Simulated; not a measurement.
# O6Sr2CuTe, PBE: a self-consistent calculation at fixed positions

Program: an electronic-structure code (development build), plane waves with its own PAW datasets. The cell is a slab in vacuum. It was generated, and needn't be a real material.

## Input

Lengths are in Å, energies in eV and positions fractional. Keys for the starting density, mixing and convergence are left out.

```yaml
crystal:
  lattice:
    - [5.428424, 0.0, 0.0]
    - [-2.871521, -9.479823, 0.0]
    - [0.0, 0.0, 14.435199]
  atoms:
    - { symbol: O, position: [0.255251, 0.291681, 0.034263] }
    - { symbol: O, position: [0.757471, 0.345905, 0.014726] }
    - { symbol: O, position: [0.544518, 0.087557, 0.099456] }
    - { symbol: O, position: [0.033066, 0.031435, 0.11981] }
    - { symbol: O, position: [0.591891, 0.549702, 0.097192] }
    - { symbol: O, position: [0.211777, 0.832711, 0.041121] }
    - { symbol: Sr, position: [0.708047, 0.817364, 0.025398] }
    - { symbol: Sr, position: [0.073593, 0.555967, 0.115338] }
    - { symbol: Cu, position: [0.894228, 0.181941, 0.066279] }
    - { symbol: Te, position: [0.271754, 0.924767, 0.151606] }
kpoints:
  mp_grid: { grid: [4, 2, 1], shift: [0.5, 0.5, 0.0] }
magnetization:
  spin_polarized: true
scf:
  occupations: { method: fermi_dirac }
hamiltonian:
  pseudopotentials: { kind: paw }
  xc: pbe
basis:
  ecutwfc: 420
```

## Result

- Free energy: -24089.8392 eV per cell, -2408.9839 eV per atom (its zero depends on the PAW datasets)
- Energy extrapolated to zero smearing: -24089.7627 eV per cell
- Valence electrons: 91
- k-points at the start of the run: 4
- Spin: collinear
- Total spin moment of the cell: about 2.8 μB

Electrons near each atom are the smooth valence density's integral over a sphere (radii in Å: O 0.95, Sr 1.40, Cu 1.40, Te 1.40). The spheres may overlap, only waves up to 11 Å⁻¹ are summed, and the values aren't ionic charges. The spin moments are the program's own, from other spheres that don't overlap.

| Atom | Electrons | Spin moment, μB |
|---|---|---|
| O 1 | 5.25 | 1.01 |
| O 2 | 5.28 | 0.93 |
| O 3 | 5.58 | 0.04 |
| O 4 | 5.63 | 0.02 |
| O 5 | 5.39 | 0.25 |
| O 6 | 5.74 | 0.01 |
| Sr 7 | 7.96 | 0.00 |
| Sr 8 | 7.95 | -0.01 |
| Cu 9 | 18.68 | 0.35 |
| Te 10 | 14.69 | 0.01 |

Long-wave Fourier components of the smooth valence density, as its integral over the cell times exp(-iG·r), in electrons:

| h k l | d, Å | Re | Im |
|---|---|---|---|
| 0 0 1 | 14.435 | 74.3 | -42.4 |
| 0 1 0 | 9.480 | 19.2 | -7.03 |
| 0 1 1 | 7.924 | 13.4 | -21.4 |
| 0 1 -1 | 7.924 | 13.1 | 3.70 |
| 0 0 2 | 7.218 | 36.7 | -60.8 |
| 0 1 2 | 5.743 | -2.94 | -26.9 |
| 0 1 -2 | 5.743 | 4.78 | 4.17 |
| 1 -1 0 | 5.241 | -10.4 | 2.69 |
| 1 0 0 | 5.195 | 12.7 | -0.30 |
| 1 -1 1 | 4.926 | -9.88 | 13.5 |
| 1 -1 -1 | 4.926 | -3.57 | -1.40 |
| 1 0 1 | 4.888 | 4.22 | -1.41 |
| 1 0 -1 | 4.888 | 17.8 | 10.3 |
| 0 0 3 | 4.812 | 2.46 | -51.8 |

This state isn't known to be the ground state.
